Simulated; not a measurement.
# Cd2O2Cl2H2, PBE with spin-orbit coupling: a self-consistent calculation at fixed positions

Program: an electronic-structure code (development build), plane waves with its own PAW datasets. The cell is strained, with displaced atoms. It was generated, and needn't be a real material.

## Input

Lengths are in Å, energies in eV and positions fractional. Keys for the starting density, mixing and convergence are left out.

```yaml
crystal:
  lattice:
    - [3.595758, 0.018727, 0.033532]
    - [-1.781661, 3.16263, 0.022993]
    - [0.093608, 0.128161, 10.184575]
  atoms:
    - { symbol: Cd, position: [0.341492, 0.678741, 0.001424] }
    - { symbol: Cd, position: [0.673854, 0.329926, 0.505162] }
    - { symbol: O, position: [0.979695, 0.993, 0.099481] }
    - { symbol: O, position: [0.001426, 0.991258, 0.582913] }
    - { symbol: Cl, position: [0.348592, 0.659633, 0.344067] }
    - { symbol: Cl, position: [0.654986, 0.325334, 0.844866] }
    - { symbol: H, position: [0.983474, 0.997896, 0.176855] }
    - { symbol: H, position: [0.015881, 0.01991, 0.67707] }
kpoints:
  mp_grid: { grid: [6, 6, 2], shift: [0.5, 0.0, 0.5] }
magnetization:
  noncollinear: true
  spin_orbit: true
scf:
  occupations: { method: fermi_dirac }
hamiltonian:
  pseudopotentials: { kind: paw_fr }
  xc: pbe
basis:
  ecutwfc: 420
```

## Result

- Free energy: -19842.1919 eV per cell, -2480.2740 eV per atom (its zero depends on the PAW datasets)
- Energy extrapolated to zero smearing: -19842.1919 eV per cell
- Valence electrons: 68
- k-points at the start of the run: 36
- Spin: spinor wavefunctions, with every site's spin moment under 0.01 μB

Electrons near each atom are the smooth valence density's integral over a sphere (radii in Å: Cd 1.40, O 0.95, Cl 1.28, H 0.66). The spheres may overlap, only waves up to 11 Å⁻¹ are summed, and the values aren't ionic charges.

| Atom | Electrons |
|---|---|
| Cd 1 | 18.64 |
| Cd 2 | 18.72 |
| O 3 | 5.99 |
| O 4 | 5.84 |
| Cl 5 | 6.26 |
| Cl 6 | 6.26 |
| H 7 | 1.66 |
| H 8 | 1.06 |

Long-wave Fourier components of the smooth valence density, as its integral over the cell times exp(-iG·r), in electrons:

| h k l | d, Å | Re | Im |
|---|---|---|---|
| 0 0 1 | 10.181 | -0.31 | -0.13 |
| 0 0 2 | 5.090 | 33.5 | -2.28 |
| 0 0 3 | 3.394 | -1.43 | 1.27 |
| 0 1 0 | 3.171 | -6.09 | 0.56 |
| 1 0 0 | 3.141 | -7.87 | 1.27 |
| 1 -1 0 | 3.114 | -7.73 | 0.65 |
| 0 1 1 | 3.049 | 6.31 | 20.3 |
| 1 0 1 | 3.026 | -6.21 | -20.0 |
| 0 1 -1 | 3.006 | -4.99 | 20.8 |
| 1 -1 1 | 2.981 | 6.11 | 18.7 |
| 1 0 -1 | 2.978 | 3.43 | -18.9 |
| 1 -1 -1 | 2.975 | -6.01 | 20.4 |
| 0 1 2 | 2.722 | -7.49 | -10.2 |
| 1 0 2 | 2.708 | -7.41 | -10.4 |

This state isn't known to be the ground state.
